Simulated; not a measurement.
# Rh4Sb4, a composed functional: a self-consistent calculation at fixed positions

Program: an electronic-structure code (development build), plane waves with its own PAW datasets. The cell is a known structure type with other elements put in, at an estimated volume. It was generated, and needn't be a real material.

## Input

Lengths are in Å, energies in eV and positions fractional. Keys for the starting density, mixing and convergence are left out.

```yaml
crystal:
  lattice:
    - [6.055821, 0.0, 0.0]
    - [0.0, 3.857623, 0.0]
    - [0.0, 0.0, 6.465289]
  atoms:
    - { symbol: Rh, position: [0.05, 0.25, 0.21] }
    - { symbol: Rh, position: [0.45, 0.75, 0.71] }
    - { symbol: Rh, position: [0.55, 0.25, 0.29] }
    - { symbol: Rh, position: [0.95, 0.75, 0.79] }
    - { symbol: Sb, position: [0.21, 0.25, 0.58] }
    - { symbol: Sb, position: [0.29, 0.75, 0.08] }
    - { symbol: Sb, position: [0.71, 0.25, 0.92] }
    - { symbol: Sb, position: [0.79, 0.75, 0.42] }
kpoints:
  mp_grid: { grid: [3, 5, 3], shift: [0.5, 0.5, 0.5] }
magnetization:
  spin_polarized: false
scf:
  occupations: { method: fermi_dirac }
  lower_state_search: "off"
hamiltonian:
  pseudopotentials: { kind: paw }
  xc: { exchange: { pbe: 0.6, b88: 0.4 }, correlation: lyp }
basis:
  ecutwfc: 420
```

## Result

- Free energy: -51584.3840 eV per cell, -6448.0480 eV per atom (its zero depends on the PAW datasets)
- Energy extrapolated to zero smearing: -51584.3093 eV per cell
- Valence electrons: 128
- k-points at the start of the run: 12
- Spin: not polarised

Electrons near each atom are the smooth valence density's integral over a sphere (radii in Å: Rh 1.40, Sb 1.40). The spheres may overlap, only waves up to 11 Å⁻¹ are summed, and the values aren't ionic charges.

| Atom | Electrons |
|---|---|
| Rh 1 | 16.47 |
| Rh 2 | 16.47 |
| Rh 3 | 16.47 |
| Rh 4 | 16.47 |
| Sb 5 | 13.33 |
| Sb 6 | 13.33 |
| Sb 7 | 13.33 |
| Sb 8 | 13.33 |

Long-wave Fourier components of the smooth valence density, as its integral over the cell times exp(-iG·r), in electrons:

| h k l | d, Å | Re | Im |
|---|---|---|---|
| 1 0 1 | 4.420 | 2.94 | 0.00 |
| 1 0 -1 | 4.420 | 2.94 | 0.00 |
| 0 1 1 | 3.313 | -26.5 | 0.00 |
| 0 1 -1 | 3.313 | 26.5 | 0.00 |
| 0 0 2 | 3.233 | -19.9 | 0.00 |
| 2 0 0 | 3.028 | 3.77 | 0.00 |
| 1 1 1 | 2.906 | 26.1 | 0.00 |
| 1 1 -1 | 2.906 | 26.1 | 0.00 |
| 1 -1 1 | 2.906 | -26.1 | 0.00 |
| 1 -1 -1 | 2.906 | -26.1 | 0.00 |
| 1 0 2 | 2.852 | -34.0 | 0.00 |
| 1 0 -2 | 2.852 | 34.0 | 0.00 |
| 2 0 1 | 2.742 | -15.2 | 0.00 |
| 2 0 -1 | 2.742 | 15.2 | 0.00 |

This state isn't known to be the ground state.
